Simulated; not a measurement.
# SnRb4Au7, a composed functional: a self-consistent calculation at fixed positions

Program: an electronic-structure code (development build), plane waves with its own PAW datasets. The cell is a crystal's, with a point defect. It was generated, and needn't be a real material.

## Input

Lengths are in Å, energies in eV and positions fractional. Keys for the starting density, mixing and convergence are left out.

```yaml
crystal:
  lattice:
    - [6.918511, -0.115674, 0.136421]
    - [-3.559432, 5.760007, -0.127969]
    - [-3.298142, 1.860178, 9.805965]
  atoms:
    - { symbol: Sn, position: [0.538493, 0.442303, 0.655631] }
    - { symbol: Rb, position: [0.809749, 0.195763, 0.433592] }
    - { symbol: Rb, position: [0.209726, 0.8359, 0.552839] }
    - { symbol: Au, position: [0.988199, 0.994216, 0.011681] }
    - { symbol: Au, position: [0.796833, 0.206522, 0.755926] }
    - { symbol: Au, position: [0.799406, 0.811708, 0.768597] }
    - { symbol: Au, position: [0.192801, 0.215533, 0.766236] }
    - { symbol: Au, position: [0.239612, 0.769198, 0.237433] }
    - { symbol: Au, position: [0.793635, 0.776899, 0.230656] }
    - { symbol: Au, position: [0.205101, 0.194305, 0.220091] }
    - { symbol: Rb, position: [0.687685, 0.294662, 0.046633] }
    - { symbol: Rb, position: [0.302637, 0.658962, 0.955374] }
kpoints:
  mp_grid: { grid: [3, 3, 2], shift: [0.5, 0.0, 0.5] }
magnetization:
  spin_polarized: false
scf:
  occupations: { method: methfessel_paxton, width: 0.0204 }
  lower_state_search: "off"
hamiltonian:
  pseudopotentials: { kind: paw }
  xc: { exchange: b88, correlation: none }
basis:
  ecutwfc: 420
```

## Result

- Free energy: -110304.8625 eV per cell, -9192.0719 eV per atom (its zero depends on the PAW datasets)
- Energy extrapolated to zero smearing: -110304.8624 eV per cell
- Valence electrons: 183
- k-points at the start of the run: 9
- Spin: not polarised

Electrons near each atom are the smooth valence density's integral over a sphere (radii in Å: Sn 1.40, Rb 1.40, Au 1.40). The spheres may overlap, only waves up to 11 Å⁻¹ are summed, and the values aren't ionic charges.

| Atom | Electrons |
|---|---|
| Sn 1 | 12.40 |
| Rb 2 | 7.44 |
| Rb 3 | 7.44 |
| Au 4 | 17.88 |
| Au 5 | 17.88 |
| Au 6 | 17.95 |
| Au 7 | 17.98 |
| Au 8 | 17.70 |
| Au 9 | 17.76 |
| Au 10 | 17.80 |
| Rb 11 | 7.45 |
| Rb 12 | 7.45 |

Long-wave Fourier components of the smooth valence density, as its integral over the cell times exp(-iG·r), in electrons:

| h k l | d, Å | Re | Im |
|---|---|---|---|
| 0 0 1 | 9.887 | 22.8 | 8.99 |
| 1 -1 -1 | 5.831 | 30.0 | -4.09 |
| 1 0 0 | 5.739 | 30.0 | 3.26 |
| 1 -1 0 | 5.649 | 41.9 | 1.29 |
| 0 1 0 | 5.617 | 30.0 | -4.47 |
| 1 0 -1 | 5.379 | 42.6 | 3.73 |
| 0 1 1 | 5.285 | 43.3 | -4.12 |
| 0 0 2 | 4.943 | -60.7 | -16.0 |
| 1 0 1 | 4.631 | -8.54 | -6.37 |
| 1 -1 -2 | 4.567 | -14.3 | 8.70 |
| 0 1 -1 | 4.562 | -13.8 | 8.33 |
| 1 -1 1 | 4.314 | 5.34 | 14.2 |
| 1 0 -2 | 4.109 | -0.21 | -8.75 |
| 0 1 2 | 4.070 | -3.80 | 5.78 |

This state isn't known to be the ground state.
